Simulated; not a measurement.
# ZrAu2Ni2, a composed functional: a self-consistent calculation at fixed positions

Program: an electronic-structure code (development build), plane waves with its own PAW datasets. The cell is a known structure type with other elements put in, then strained and with its atoms displaced. It was generated, and needn't be a real material.

## Input

Lengths are in Å, energies in eV and positions fractional. Keys for the starting density, mixing and convergence are left out.

```yaml
crystal:
  lattice:
    - [-0.047629, 4.007392, 0.033068]
    - [3.911077, -0.047629, -0.067607]
    - [2.018982, 1.937201, -5.054117]
  atoms:
    - { symbol: Zr, position: [0.996964, 0.979539, 0.004912] }
    - { symbol: Au, position: [0.418144, 0.379254, 0.220099] }
    - { symbol: Au, position: [0.60421, 0.62892, 0.769736] }
    - { symbol: Ni, position: [0.756295, 0.232084, 0.50478] }
    - { symbol: Ni, position: [0.251211, 0.758374, 0.512184] }
kpoints:
  mp_grid: { grid: [5, 5, 4], shift: [0.5, 0.0, 0.5] }
magnetization:
  spin_polarized: false
scf:
  occupations: { method: cold, width: 0.237 }
  lower_state_search: "off"
hamiltonian:
  pseudopotentials: { kind: paw }
  xc: { exchange: r2scan, correlation: pbesol }
basis:
  ecutwfc: 500
```

## Result

- Free energy: -42254.6034 eV per cell, -8450.9207 eV per atom (its zero depends on the PAW datasets)
- Energy extrapolated to zero smearing: -42254.6087 eV per cell
- Valence electrons: 86
- k-points at the start of the run: 50
- Spin: not polarised

Electrons near each atom are the smooth valence density's integral over a sphere (radii in Å: Zr 1.40, Au 1.40, Ni 1.38). The spheres may overlap, only waves up to 11 Å⁻¹ are summed, and the values aren't ionic charges.

| Atom | Electrons |
|---|---|
| Zr 1 | 9.78 |
| Au 2 | 18.47 |
| Au 3 | 18.57 |
| Ni 4 | 18.01 |
| Ni 5 | 17.98 |

Long-wave Fourier components of the smooth valence density, as its integral over the cell times exp(-iG·r), in electrons:

| h k l | d, Å | Re | Im |
|---|---|---|---|
| 0 0 1 | 5.034 | -18.5 | 1.60 |
| 1 0 0 | 3.743 | -15.2 | 1.75 |
| 1 0 1 | 3.702 | -11.1 | 0.62 |
| 0 1 1 | 3.687 | -18.1 | 0.66 |
| 0 1 0 | 3.602 | -9.67 | 1.47 |
| 1 -1 0 | 2.831 | 0.71 | -0.15 |
| 1 1 1 | 2.765 | 0.72 | 0.45 |
| 1 0 -1 | 2.593 | 12.1 | -0.64 |
| 0 1 2 | 2.591 | 17.3 | 0.43 |
| 1 0 2 | 2.553 | 16.3 | -0.17 |
| 0 0 2 | 2.517 | 10.6 | -4.12 |
| 1 -1 -1 | 2.507 | 36.0 | -0.89 |
| 0 1 -1 | 2.504 | 14.4 | -0.05 |
| 1 1 2 | 2.437 | 30.5 | -2.10 |

This state isn't known to be the ground state.
